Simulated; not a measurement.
# Te2Li2S2, HSE06: a self-consistent calculation at fixed positions

Program: an electronic-structure code (development build), plane waves with its own PAW datasets. The cell is a known structure type with other elements put in, at an estimated volume. It was generated, and needn't be a real material.

## Input

Lengths are in Å, energies in eV and positions fractional. Keys for the starting density, mixing and convergence are left out.

```yaml
crystal:
  lattice:
    - [2.596865, 4.497898, 0.0]
    - [-2.596865, 4.497898, 0.0]
    - [0.0, 0.0, 8.52974]
  atoms:
    - { symbol: Te, position: [0.0, 0.0, 0.0] }
    - { symbol: Te, position: [0.0, 0.0, 0.5] }
    - { symbol: Li, position: [0.6667, 0.6666, 0.25] }
    - { symbol: Li, position: [0.3334, 0.3333, 0.75] }
    - { symbol: S, position: [0.3333, 0.3334, 0.25] }
    - { symbol: S, position: [0.6666, 0.6667, 0.75] }
kpoints:
  mp_grid: { grid: [3, 3, 1], shift: [0, 0, 0] }
magnetization:
  spin_polarized: false
scf:
  occupations: { method: fermi_dirac }
hamiltonian:
  pseudopotentials: { kind: paw }
  xc: hse06
basis:
  ecutwfc: 420
```

## Result

The hybrid ran on the mesh above. Its free energy and density were then corrected to a 4×4×2 mesh, by adding the change that a PBE run showed between the two meshes.

- Free energy: -16180.2092 eV per cell, -2696.7015 eV per atom (its zero depends on the PAW datasets)
- Valence electrons: 50
- k-points at the start of the run: 4
- Spin: not polarised

Electrons near each atom are the smooth valence density's integral over a sphere (radii in Å: Te 1.40, Li 1.40, S 1.32). The spheres may overlap, only waves up to 11 Å⁻¹ are summed, and the values aren't ionic charges.

| Atom | Electrons |
|---|---|
| Te 1 | 13.75 |
| Te 2 | 13.75 |
| Li 3 | 2.20 |
| Li 4 | 2.20 |
| S 5 | 4.88 |
| S 6 | 4.88 |

Long-wave Fourier components of the smooth valence density, as its integral over the cell times exp(-iG·r), in electrons:

| h k l | d, Å | Re | Im |
|---|---|---|---|
| 0 1 0 | 4.498 | 18.1 | 0.00 |
| 1 0 0 | 4.498 | 18.1 | 0.00 |
| 1 1 0 | 4.498 | 18.1 | 0.00 |
| 0 0 2 | 4.265 | 11.6 | 0.00 |
| 0 1 1 | 3.979 | -3.08 | 0.00 |
| 0 1 -1 | 3.979 | 3.08 | 0.00 |
| 1 0 1 | 3.979 | -3.08 | 0.00 |
| 1 0 -1 | 3.979 | 3.08 | 0.00 |
| 1 1 1 | 3.979 | 3.08 | 0.00 |
| 1 1 -1 | 3.979 | -3.08 | 0.00 |
| 0 1 2 | 3.095 | 23.6 | 0.00 |
| 0 1 -2 | 3.095 | 23.6 | 0.00 |
| 1 0 2 | 3.095 | 23.6 | 0.00 |
| 1 0 -2 | 3.095 | 23.6 | 0.00 |

This state isn't known to be the ground state.
